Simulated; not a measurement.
# LaPd2, PBE with spin-orbit coupling: a self-consistent calculation at fixed positions

Program: an electronic-structure code (development build), plane waves with its own PAW datasets. The cell is a known structure type with other elements put in, then strained and with its atoms displaced. It was generated, and needn't be a real material.

## Input

Lengths are in Å, energies in eV and positions fractional. Keys for the starting density, mixing and convergence are left out.

```yaml
crystal:
  lattice:
    - [0.112441, 3.72725, -0.055058]
    - [3.654887, 0.112441, 0.078984]
    - [1.787468, 1.986901, -4.635814]
  atoms:
    - { symbol: La, position: [0.997194, 0.045485, 0.976542] }
    - { symbol: Pd, position: [0.326978, 0.319783, 0.354807], spin: 1, spin_axis: [0.33404, 0.37131, -0.86634] }
    - { symbol: Pd, position: [0.660797, 0.63772, 0.681746], spin: 1, spin_axis: [0.33404, 0.37131, -0.86634] }
kpoints:
  mp_grid: { grid: [5, 5, 4], shift: [0.5, 0.0, 0.0] }
magnetization:
  noncollinear: true
  spin_orbit: true
scf:
  occupations: { method: gaussian, width: 0.039 }
hamiltonian:
  pseudopotentials: { kind: paw_fr }
  xc: pbe
basis:
  ecutwfc: 420
```

## Result

- Free energy: -20206.9910 eV per cell, -6735.6637 eV per atom (its zero depends on the PAW datasets)
- Energy extrapolated to zero smearing: -20206.9906 eV per cell
- Valence electrons: 47
- k-points at the start of the run: 100
- Spin: spinor wavefunctions, with every site's spin moment under 0.01 μB

Electrons near each atom are the smooth valence density's integral over a sphere (radii in Å: La 1.40, Pd 1.40). The spheres may overlap, only waves up to 11 Å⁻¹ are summed, and the values aren't ionic charges.

| Atom | Electrons |
|---|---|
| La 1 | 8.36 |
| Pd 2 | 17.23 |
| Pd 3 | 17.29 |

Long-wave Fourier components of the smooth valence density, as its integral over the cell times exp(-iG·r), in electrons:

| h k l | d, Å | Re | Im |
|---|---|---|---|
| 0 0 1 | 4.643 | -8.47 | 2.78 |
| 1 0 1 | 3.491 | -7.56 | 1.81 |
| 0 1 0 | 3.446 | -9.08 | -3.28 |
| 1 0 0 | 3.417 | -7.89 | -0.41 |
| 0 1 1 | 3.345 | -6.42 | -0.86 |
| 1 1 1 | 2.689 | 24.4 | 0.81 |
| 1 -1 0 | 2.528 | 22.5 | -1.04 |
| 1 0 2 | 2.417 | 21.0 | -2.85 |
| 0 1 -1 | 2.413 | 20.6 | 3.62 |
| 1 0 -1 | 2.344 | 20.4 | 2.51 |
| 1 1 0 | 2.337 | -5.89 | -2.06 |
| 0 0 2 | 2.321 | -6.08 | 2.63 |
| 1 1 2 | 2.317 | -7.95 | 0.67 |
| 0 1 2 | 2.311 | 20.1 | -1.72 |

This state isn't known to be the ground state.
